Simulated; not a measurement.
# H3LiTm, PBE +U: a self-consistent calculation at fixed positions

Program: an electronic-structure code (development build), plane waves with its own PAW datasets. The cell is a known structure type with other elements put in, then strained and with its atoms displaced. It was generated, and needn't be a real material.

## Input

Lengths are in Å, energies in eV and positions fractional. Keys for the starting density, mixing and convergence are left out.

```yaml
crystal:
  lattice:
    - [3.599831, -0.012723, -0.014636]
    - [-0.012723, 3.627039, 0.009018]
    - [-0.014636, 0.009018, 3.627904]
  atoms:
    - { symbol: H, position: [0.478365, 0.004945, 0.007108] }
    - { symbol: H, position: [0.002366, 0.49896, 0.986147] }
    - { symbol: H, position: [0.97779, 0.009699, 0.504961] }
    - { symbol: Li, position: [0.029781, 0.992912, 0.023789] }
    - { symbol: Tm, position: [0.504069, 0.481993, 0.489972] }
kpoints:
  mp_grid: { grid: [5, 5, 5], shift: [0.0, 0.0, 0.0] }
magnetization:
  spin_polarized: true
scf:
  occupations: { method: fermi_dirac }
hamiltonian:
  pseudopotentials: { kind: paw }
  xc: pbe
  hubbard:
    projectors: all-electron-ortho-atomic
    sites: [{ species: Tm, l: f, u_eff: 7.21 }]
basis:
  ecutwfc: 420
```

## Result

- Free energy: -13165.6647 eV per cell, -2633.1329 eV per atom (its zero depends on the PAW datasets)
- Energy extrapolated to zero smearing: -13165.6646 eV per cell
- Valence electrons: 29
- k-points at the start of the run: 63
- Spin: collinear
- Total spin moment of the cell: about 1.0 μB

Electrons near each atom are the smooth valence density's integral over a sphere (radii in Å: H 0.66, Li 1.40, Tm 1.40). The spheres may overlap, only waves up to 11 Å⁻¹ are summed, and the values aren't ionic charges. The spin moments are the program's own, from other spheres that don't overlap.

| Atom | Electrons | Spin moment, μB |
|---|---|---|
| H 1 | 0.67 | 0.00 |
| H 2 | 0.66 | 0.00 |
| H 3 | 0.66 | 0.00 |
| Li 4 | 3.47 | 0.00 |
| Tm 5 | 20.89 | 1.00 |

Eigenvalues of the Hubbard occupation matrices (spin up; spin down):

- Tm 5 4f: 0.99 1.00 1.00 1.00 1.00 1.00 1.00; 0.00 0.99 0.99 0.99 0.99 1.00 1.00

Long-wave Fourier components of the smooth valence density, as its integral over the cell times exp(-iG·r), in electrons:

| h k l | d, Å | Re | Im |
|---|---|---|---|
| 0 0 1 | 3.628 | -14.5 | -1.37 |
| 0 1 0 | 3.627 | -14.4 | -1.98 |
| 1 0 0 | 3.600 | -14.5 | 0.04 |
| 0 1 1 | 2.571 | 15.3 | 2.29 |
| 1 0 -1 | 2.566 | 15.5 | -1.66 |
| 1 -1 0 | 2.564 | 15.3 | -2.36 |
| 0 1 -1 | 2.559 | 15.4 | 1.15 |
| 1 1 0 | 2.546 | 15.4 | 1.00 |
| 1 0 1 | 2.545 | 15.3 | -0.13 |
| 1 -1 -1 | 2.103 | -12.1 | 2.16 |
| 1 1 -1 | 2.086 | -12.3 | -0.38 |
| 1 -1 1 | 2.085 | -12.4 | 0.16 |
| 1 1 1 | 2.082 | -12.2 | -2.37 |
| 0 0 2 | 1.814 | 13.1 | 0.93 |

This state isn't known to be the ground state. An open f shell has many self-consistent states, and a run often ends in a higher one.
